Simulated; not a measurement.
# As2LiCr, PBE: a self-consistent calculation at fixed positions

Program: an electronic-structure code (development build), plane waves with its own PAW datasets. The cell is a known structure type with other elements put in, at an estimated volume. It was generated, and needn't be a real material.

## Input

Lengths are in Å, energies in eV and positions fractional. Keys for the starting density, mixing and convergence are left out.

```yaml
crystal:
  lattice:
    - [3.428258, 0.0, 0.0]
    - [-1.714129, 2.968959, 0.0]
    - [0.0, -1.979302, 5.684656]
  atoms:
    - { symbol: As, position: [0.2416, 0.4832, 0.7248] }
    - { symbol: As, position: [0.7584, 0.5168, 0.2752] }
    - { symbol: Li, position: [0.0, 0.0, 0.0] }
    - { symbol: Cr, position: [0.5, 0.0, 0.5] }
kpoints:
  mp_grid: { grid: [6, 6, 3], shift: [0.0, 0.5, 0.5] }
magnetization:
  spin_polarized: false
scf:
  occupations: { method: fermi_dirac }
  lower_state_search: "off"
hamiltonian:
  pseudopotentials: { kind: paw }
  xc: pbe
basis:
  ecutwfc: 420
```

## Result

- Free energy: -13294.6405 eV per cell, -3323.6601 eV per atom (its zero depends on the PAW datasets)
- Energy extrapolated to zero smearing: -13294.5672 eV per cell
- Valence electrons: 47
- k-points at the start of the run: 33
- Spin: not polarised

Electrons near each atom are the smooth valence density's integral over a sphere (radii in Å: As 1.40, Li 1.40, Cr 1.40). The spheres may overlap, only waves up to 11 Å⁻¹ are summed, and the values aren't ionic charges.

| Atom | Electrons |
|---|---|
| As 1 | 14.40 |
| As 2 | 14.40 |
| Li 3 | 3.11 |
| Cr 4 | 14.02 |

Long-wave Fourier components of the smooth valence density, as its integral over the cell times exp(-iG·r), in electrons:

| h k l | d, Å | Re | Im |
|---|---|---|---|
| 0 0 1 | 5.685 | -14.0 | 0.00 |
| 0 1 -1 | 2.925 | -6.42 | 0.00 |
| 1 0 0 | 2.925 | -6.42 | 0.00 |
| 1 -1 0 | 2.925 | -6.42 | 0.00 |
| 0 0 2 | 2.842 | -7.64 | 0.00 |
| 0 1 0 | 2.804 | -8.37 | 0.00 |
| 1 0 -1 | 2.804 | -8.36 | 0.00 |
| 1 -1 1 | 2.804 | -8.36 | 0.00 |
| 0 1 -2 | 2.436 | 26.4 | 0.00 |
| 1 0 1 | 2.436 | 26.4 | 0.00 |
| 1 -1 -1 | 2.436 | 26.4 | 0.00 |
| 0 1 1 | 2.239 | -1.65 | 0.00 |
| 1 0 -2 | 2.239 | -1.66 | 0.00 |
| 1 -1 2 | 2.239 | -1.66 | 0.00 |

This state isn't known to be the ground state.
